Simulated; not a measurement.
# Ba2Cr2O6, PBE: a self-consistent calculation at fixed positions

Program: an electronic-structure code (development build), plane waves with its own PAW datasets. The cell is a known structure type with other elements put in, at an estimated volume. It was generated, and needn't be a real material.

## Input

Lengths are in Å, energies in eV and positions fractional. Keys for the starting density, mixing and convergence are left out.

```yaml
crystal:
  lattice:
    - [7.90464753, 0.0, 0.0]
    - [0.0, 3.95232377, 0.0]
    - [0.0, 0.0, 3.97030819]
  atoms:
    - { symbol: Ba, position: [0.0, 0.0, 0.0] }
    - { symbol: Ba, position: [0.5, 0.0, 0.0] }
    - { symbol: Cr, position: [0.25, 0.5, 0.49], spin: 3.0 }
    - { symbol: Cr, position: [0.75, 0.5, 0.49], spin: -3.0 }
    - { symbol: O, position: [0.25, 0.5, 0.019] }
    - { symbol: O, position: [0.75, 0.5, 0.019] }
    - { symbol: O, position: [0.25, 0.0, 0.517] }
    - { symbol: O, position: [0.75, 0.0, 0.517] }
    - { symbol: O, position: [0.0, 0.5, 0.517] }
    - { symbol: O, position: [0.5, 0.5, 0.517] }
kpoints:
  mp_grid: { grid: [3, 5, 5], shift: [0.0, 0.0, 0.0] }
magnetization:
  spin_polarized: true
scf:
  occupations: { method: tetrahedron }
hamiltonian:
  pseudopotentials: { kind: paw }
  xc: pbe
basis:
  ecutwfc: 420
```

## Result

- Free energy: -22067.3422 eV per cell, -2206.7342 eV per atom (its zero depends on the PAW datasets)
- Valence electrons: 84
- k-points at the start of the run: 18
- Spin: collinear
- Total spin moment of the cell: about 0.0 μB

Electrons near each atom are the smooth valence density's integral over a sphere (radii in Å: Ba 1.40, Cr 1.40, O 0.95). The spheres may overlap, only waves up to 11 Å⁻¹ are summed, and the values aren't ionic charges. The spin moments are the program's own, from other spheres that don't overlap.

| Atom | Electrons | Spin moment, μB |
|---|---|---|
| Ba 1 | 7.46 | 0.00 |
| Ba 2 | 7.46 | 0.00 |
| Cr 3 | 14.12 | 1.51 |
| Cr 4 | 14.12 | -1.51 |
| O 5 | 5.67 | -0.01 |
| O 6 | 5.67 | 0.01 |
| O 7 | 5.66 | -0.03 |
| O 8 | 5.66 | 0.03 |
| O 9 | 5.67 | 0.00 |
| O 10 | 5.67 | 0.00 |

Long-wave Fourier components of the smooth valence density, as the integral over the cell of the density times exp(-iG·r), in electrons:

| h k l | d, Å | Re | Im |
|---|---|---|---|
| 0 0 1 | 3.970 | -21.1 | -0.41 |
| 0 1 0 | 3.952 | -21.2 | 0.00 |
| 2 0 0 | 3.952 | -21.1 | 0.00 |
| 0 1 1 | 2.801 | 15.0 | 2.17 |
| 0 1 -1 | 2.801 | 15.0 | -2.17 |
| 2 0 1 | 2.801 | 15.0 | 2.17 |
| 2 0 -1 | 2.801 | 15.0 | -2.17 |
| 2 1 0 | 2.795 | 14.9 | 0.00 |
| 2 -1 0 | 2.795 | 14.9 | 0.00 |
| 2 1 1 | 2.285 | 9.76 | -3.37 |
| 2 1 -1 | 2.285 | 9.76 | 3.37 |
| 2 -1 1 | 2.285 | 9.76 | -3.37 |
| 2 -1 -1 | 2.285 | 9.76 | 3.37 |
| 0 0 2 | 1.985 | 32.1 | -2.33 |

This state isn't known to be the ground state.
